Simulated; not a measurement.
# TmGa3Au, PBE: a self-consistent calculation at fixed positions

Program: an electronic-structure code (development build), plane waves with its own PAW datasets. The cell is a known structure type with other elements put in, then strained and with its atoms displaced. It was generated, and needn't be a real material.

## Input

Lengths are in Å, energies in eV and positions fractional. Keys for the starting density, mixing and convergence are left out.

```yaml
crystal:
  lattice:
    - [4.463043, 0.00266, 0.008841]
    - [0.00266, 4.477054, 0.009727]
    - [0.008841, 0.009727, 4.488171]
  atoms:
    - { symbol: Tm, position: [0.027144, 0.022609, 0.995044] }
    - { symbol: Ga, position: [0.017708, 0.486086, 0.505204] }
    - { symbol: Ga, position: [0.463684, 0.008617, 0.511577] }
    - { symbol: Ga, position: [0.496192, 0.514487, 0.967078] }
    - { symbol: Au, position: [0.520541, 0.4997, 0.494802] }
kpoints:
  mp_grid: { grid: [4, 4, 4], shift: [0.0, 0.5, 0.0] }
magnetization:
  spin_polarized: false
scf:
  occupations: { method: fermi_dirac }
  lower_state_search: "off"
hamiltonian:
  pseudopotentials: { kind: paw }
  xc: pbe
basis:
  ecutwfc: 420
```

## Result

- Free energy: -37406.8419 eV per cell, -7481.3684 eV per atom (its zero depends on the PAW datasets)
- Energy extrapolated to zero smearing: -37406.6850 eV per cell
- Valence electrons: 81
- k-points at the start of the run: 32
- Spin: not polarised

Electrons near each atom are the smooth valence density's integral over a sphere (radii in Å: Tm 1.40, Ga 1.40, Au 1.40). The spheres may overlap, only waves up to 11 Å⁻¹ are summed, and the values aren't ionic charges.

| Atom | Electrons |
|---|---|
| Tm 1 | 20.96 |
| Ga 2 | 12.66 |
| Ga 3 | 12.60 |
| Ga 4 | 12.72 |
| Au 5 | 18.84 |

Long-wave Fourier components of the smooth valence density, as its integral over the cell times exp(-iG·r), in electrons:

| h k l | d, Å | Re | Im |
|---|---|---|---|
| 0 0 1 | 4.488 | -7.11 | 3.46 |
| 0 1 0 | 4.477 | -7.04 | -3.26 |
| 1 0 0 | 4.463 | -6.83 | -5.20 |
| 0 1 1 | 3.176 | 19.2 | -0.77 |
| 1 0 1 | 3.171 | 19.2 | -2.82 |
| 0 1 -1 | 3.163 | 19.2 | 0.52 |
| 1 1 0 | 3.163 | 18.3 | -8.61 |
| 1 -1 0 | 3.159 | 19.4 | -1.76 |
| 1 0 -1 | 3.158 | 18.3 | -0.04 |
| 1 1 1 | 2.592 | 28.5 | -1.48 |
| 1 -1 -1 | 2.583 | 28.6 | 1.53 |
| 1 -1 1 | 2.583 | 28.3 | 3.51 |
| 1 1 -1 | 2.578 | 27.8 | -3.38 |
| 0 0 2 | 2.244 | 43.2 | 2.77 |

This state isn't known to be the ground state.
